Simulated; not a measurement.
# Ca8Si12Ag4, r2SCAN: a self-consistent calculation at fixed positions

Program: an electronic-structure code (development build), plane waves with its own PAW datasets. The cell is a slab in vacuum. It was generated, and needn't be a real material.

## Input

Lengths are in Å, energies in eV and positions fractional. Keys for the starting density, mixing and convergence are left out.

```yaml
crystal:
  lattice:
    - [6.00308, 0.0, 0.0]
    - [0.20876, 6.00154, 0.0]
    - [0.0, 0.0, 22.92181]
  atoms:
    - { symbol: Ca, position: [0.5673, 0.947595, 0.185005] }
    - { symbol: Ca, position: [0.090795, 0.482381, 0.493799] }
    - { symbol: Ca, position: [0.048546, 0.465943, 0.18278] }
    - { symbol: Ca, position: [0.577615, 0.978232, 0.493723] }
    - { symbol: Ca, position: [0.788435, 0.706122, 0.027041] }
    - { symbol: Ca, position: [0.336547, 0.233718, 0.339389] }
    - { symbol: Ca, position: [0.296685, 0.207905, 0.029569] }
    - { symbol: Ca, position: [0.828294, 0.730196, 0.33468] }
    - { symbol: Si, position: [0.075534, 0.961811, 0.232828] }
    - { symbol: Si, position: [0.602645, 0.477975, 0.545989] }
    - { symbol: Si, position: [0.549682, 0.484739, 0.13043] }
    - { symbol: Si, position: [0.087682, 0.98719, 0.442236] }
    - { symbol: Si, position: [0.053072, 0.943258, 0.133416] }
    - { symbol: Si, position: [0.597331, 0.483094, 0.442825] }
    - { symbol: Si, position: [0.567353, 0.476429, 0.23349] }
    - { symbol: Si, position: [0.094489, 0.979298, 0.543645] }
    - { symbol: Si, position: [0.308204, 0.724822, 0.283347] }
    - { symbol: Si, position: [0.85554, 0.238646, 0.597441] }
    - { symbol: Si, position: [0.298551, 0.720175, 0.078703] }
    - { symbol: Si, position: [0.826544, 0.227519, 0.393756] }
    - { symbol: Ag, position: [0.818364, 0.231033, 0.285139] }
    - { symbol: Ag, position: [0.360882, 0.733743, 0.596487] }
    - { symbol: Ag, position: [0.804512, 0.21933, 0.077644] }
    - { symbol: Ag, position: [0.31978, 0.725558, 0.390112] }
kpoints:
  mp_grid: { grid: [3, 3, 1], shift: [0.0, 0.0, 0.0] }
magnetization:
  spin_polarized: false
scf:
  occupations: { method: gaussian, width: 0.0148 }
  lower_state_search: "off"
hamiltonian:
  pseudopotentials: { kind: paw }
  xc: r2scan
basis:
  ecutwfc: 500
```

## Result

- Free energy: -52663.9000 eV per cell, -2194.3292 eV per atom (its zero depends on the PAW datasets)
- Energy extrapolated to zero smearing: -52663.8981 eV per cell
- Valence electrons: 204
- k-points at the start of the run: 5
- Spin: not polarised

Electrons near each atom are the smooth valence density's integral over a sphere (radii in Å: Ca 1.40, Si 1.40, Ag 1.40). The spheres may overlap, only waves up to 11 Å⁻¹ are summed, and the values aren't ionic charges.

| Atom | Electrons |
|---|---|
| Ca 1 | 8.43 |
| Ca 2 | 8.41 |
| Ca 3 | 8.42 |
| Ca 4 | 8.41 |
| Ca 5 | 8.32 |
| Ca 6 | 8.40 |
| Ca 7 | 8.31 |
| Ca 8 | 8.40 |
| Si 9 | 3.57 |
| Si 10 | 3.44 |
| Si 11 | 3.48 |
| Si 12 | 3.53 |
| Si 13 | 3.51 |
| Si 14 | 3.49 |
| Si 15 | 3.51 |
| Si 16 | 3.40 |
| Si 17 | 3.54 |
| Si 18 | 3.10 |
| Si 19 | 3.38 |
| Si 20 | 3.48 |
| Ag 21 | 18.35 |
| Ag 22 | 18.12 |
| Ag 23 | 18.19 |
| Ag 24 | 18.37 |

Long-wave Fourier components of the smooth valence density, as its integral over the cell times exp(-iG·r), in electrons:

| h k l | d, Å | Re | Im |
|---|---|---|---|
| 0 0 1 | 22.922 | -32.6 | -87.7 |
| 0 0 2 | 11.461 | 23.3 | -18.5 |
| 0 0 3 | 7.641 | 13.8 | -8.01 |
| 0 1 0 | 6.002 | -0.19 | 1.85 |
| 1 0 0 | 6.000 | -4.64 | 3.39 |
| 0 1 1 | 5.806 | -12.6 | -32.0 |
| 0 1 -1 | 5.806 | 21.8 | -28.4 |
| 1 0 1 | 5.804 | 32.1 | 18.9 |
| 1 0 -1 | 5.804 | -1.98 | 37.5 |
| 0 0 4 | 5.731 | -7.64 | -40.2 |
| 0 1 2 | 5.317 | -5.31 | 8.98 |
| 0 1 -2 | 5.317 | 3.80 | 12.6 |
| 1 0 2 | 5.315 | 0.79 | -10.3 |
| 1 0 -2 | 5.315 | -15.8 | -11.7 |

This state isn't known to be the ground state.
